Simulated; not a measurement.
# O8Zn2Ag3Ga2, revPBE: a self-consistent calculation at fixed positions

Program: an electronic-structure code (development build), plane waves with its own PAW datasets. The cell is a crystal's, with a point defect. It was generated, and needn't be a real material.

## Input

Lengths are in Å, energies in eV and positions fractional. Keys for the starting density, mixing and convergence are left out.

```yaml
crystal:
  lattice:
    - [7.442457, 0.111975, -0.126051]
    - [0.088145, 5.772696, -0.0219]
    - [-0.072631, -0.021102, 5.469534]
  atoms:
    - { symbol: O, position: [0.267334, 0.784792, 0.328403] }
    - { symbol: O, position: [0.759989, 0.204333, 0.847949] }
    - { symbol: Zn, position: [0.022324, 0.185076, 0.996433] }
    - { symbol: Zn, position: [0.512059, 0.826795, 0.498729] }
    - { symbol: O, position: [0.720204, 0.657351, 0.431479] }
    - { symbol: O, position: [0.229077, 0.329538, 0.920475] }
    - { symbol: O, position: [0.550492, 0.147035, 0.391] }
    - { symbol: O, position: [0.044993, 0.910173, 0.884795] }
    - { symbol: Ag, position: [0.752548, 0.697955, 0.007941] }
    - { symbol: Ag, position: [0.256798, 0.300524, 0.513202] }
    - { symbol: Ga, position: [0.252633, 0.705938, 0.001152] }
    - { symbol: Ga, position: [0.736429, 0.311218, 0.505557] }
    - { symbol: O, position: [0.924221, 0.160007, 0.314685] }
    - { symbol: O, position: [0.423082, 0.842044, 0.831824] }
    - { symbol: Ag, position: [0.507129, 0.187945, 0.035413] }
kpoints:
  mp_grid: { grid: [3, 3, 4], shift: [0.5, 0.0, 0.0] }
magnetization:
  spin_polarized: false
scf:
  occupations: { method: fermi_dirac, width: 0.066 }
  lower_state_search: "off"
hamiltonian:
  pseudopotentials: { kind: paw }
  xc: revpbe
total_charge: -2
basis:
  ecutwfc: 420
```

## Result

- Free energy: -41535.2318 eV per cell, -2769.0155 eV per atom (its zero depends on the PAW datasets)
- Energy extrapolated to zero smearing: -41535.1655 eV per cell
- Valence electrons: 157
- k-points at the start of the run: 19
- Spin: not polarised

Electrons near each atom are the smooth valence density's integral over a sphere (radii in Å: O 0.95, Zn 1.40, Ag 1.40, Ga 1.40). The spheres may overlap, only waves up to 11 Å⁻¹ are summed, and the values aren't ionic charges.

| Atom | Electrons |
|---|---|
| O 1 | 5.62 |
| O 2 | 5.60 |
| Zn 3 | 12.67 |
| Zn 4 | 11.99 |
| O 5 | 5.62 |
| O 6 | 5.64 |
| O 7 | 5.78 |
| O 8 | 5.70 |
| Ag 9 | 17.82 |
| Ag 10 | 17.89 |
| Ga 11 | 12.82 |
| Ga 12 | 12.80 |
| O 13 | 5.60 |
| O 14 | 5.70 |
| Ag 15 | 18.25 |

Long-wave Fourier components of the smooth valence density, as its integral over the cell times exp(-iG·r), in electrons:

| h k l | d, Å | Re | Im |
|---|---|---|---|
| 1 0 0 | 7.438 | -19.7 | 0.17 |
| 0 1 0 | 5.771 | 8.93 | -17.0 |
| 0 0 1 | 5.467 | 16.9 | -2.83 |
| 1 1 0 | 4.627 | -7.80 | -6.88 |
| 1 -1 0 | 4.494 | -1.36 | 3.86 |
| 1 0 -1 | 4.470 | 7.67 | -3.25 |
| 1 0 1 | 4.343 | 15.5 | 3.17 |
| 0 1 -1 | 3.983 | 7.88 | 13.0 |
| 0 1 1 | 3.955 | 7.29 | 12.3 |
| 2 0 0 | 3.719 | -21.4 | -3.72 |
| 1 1 -1 | 3.575 | 3.07 | 10.1 |
| 1 -1 -1 | 3.494 | 8.04 | -12.8 |
| 1 1 1 | 3.491 | 6.95 | 9.69 |
| 1 -1 1 | 3.450 | -0.25 | -7.18 |

This state isn't known to be the ground state.
